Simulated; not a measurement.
# BiAgRb2Cl6, PBE: a self-consistent calculation at fixed positions

Program: an electronic-structure code (development build), plane waves with its own PAW datasets. The cell is a known structure type with other elements put in, then strained and with its atoms displaced. It was generated, and needn't be a real material.

## Input

Lengths are in Å, energies in eV and positions fractional. Keys for the starting density, mixing and convergence are left out.

```yaml
crystal:
  lattice:
    - [-0.010622, 5.354753, 5.434687]
    - [5.490499, 0.05959, 5.364476]
    - [5.648044, 5.442087, -0.097955]
  atoms:
    - { symbol: Bi, position: [0.999447, 0.035979, 0.023182] }
    - { symbol: Ag, position: [0.484286, 0.549799, 0.481032] }
    - { symbol: Rb, position: [0.235492, 0.27611, 0.16078] }
    - { symbol: Rb, position: [0.788989, 0.773309, 0.755688] }
    - { symbol: Cl, position: [0.253553, 0.738238, 0.222395] }
    - { symbol: Cl, position: [0.287724, 0.741338, 0.705906] }
    - { symbol: Cl, position: [0.689068, 0.27995, 0.777325] }
    - { symbol: Cl, position: [0.714854, 0.305331, 0.213381] }
    - { symbol: Cl, position: [0.273457, 0.239372, 0.757614] }
    - { symbol: Cl, position: [0.746982, 0.765483, 0.22338] }
kpoints:
  mp_grid: { grid: [3, 3, 3], shift: [0.5, 0.0, 0.0] }
magnetization:
  spin_polarized: false
scf:
  occupations: { method: fermi_dirac }
  lower_state_search: "off"
hamiltonian:
  pseudopotentials: { kind: paw }
  xc: pbe
basis:
  ecutwfc: 420
```

## Result

- Free energy: -33010.6665 eV per cell, -3301.0667 eV per atom (its zero depends on the PAW datasets)
- Energy extrapolated to zero smearing: -33010.6664 eV per cell
- Valence electrons: 94
- k-points at the start of the run: 14
- Spin: not polarised

Electrons near each atom are the smooth valence density's integral over a sphere (radii in Å: Bi 1.40, Ag 1.40, Rb 1.40, Cl 1.28). The spheres may overlap, only waves up to 11 Å⁻¹ are summed, and the values aren't ionic charges.

| Atom | Electrons |
|---|---|
| Bi 1 | 12.60 |
| Ag 2 | 17.99 |
| Rb 3 | 7.43 |
| Rb 4 | 7.42 |
| Cl 5 | 6.24 |
| Cl 6 | 6.25 |
| Cl 7 | 6.18 |
| Cl 8 | 6.19 |
| Cl 9 | 6.20 |
| Cl 10 | 6.19 |

Long-wave Fourier components of the smooth valence density, as its integral over the cell times exp(-iG·r), in electrons:

| h k l | d, Å | Re | Im |
|---|---|---|---|
| 0 0 1 | 6.437 | 2.60 | -2.54 |
| 1 0 0 | 6.301 | -8.41 | -2.12 |
| 1 1 1 | 6.288 | -11.8 | -2.52 |
| 0 1 0 | 6.198 | -7.26 | 2.95 |
| 0 1 1 | 5.571 | 25.8 | -10.3 |
| 1 1 0 | 5.447 | 26.0 | -2.48 |
| 1 0 1 | 5.367 | 26.8 | 0.33 |
| 1 0 -1 | 3.955 | 25.0 | 2.75 |
| 1 1 2 | 3.918 | 22.1 | -6.21 |
| 1 2 1 | 3.837 | 21.5 | -11.1 |
| 0 1 -1 | 3.832 | 22.2 | -13.4 |
| 1 -1 0 | 3.815 | 25.3 | 5.14 |
| 2 1 1 | 3.814 | 23.2 | -4.97 |
| 0 1 2 | 3.397 | -4.21 | -4.69 |

This state isn't known to be the ground state.
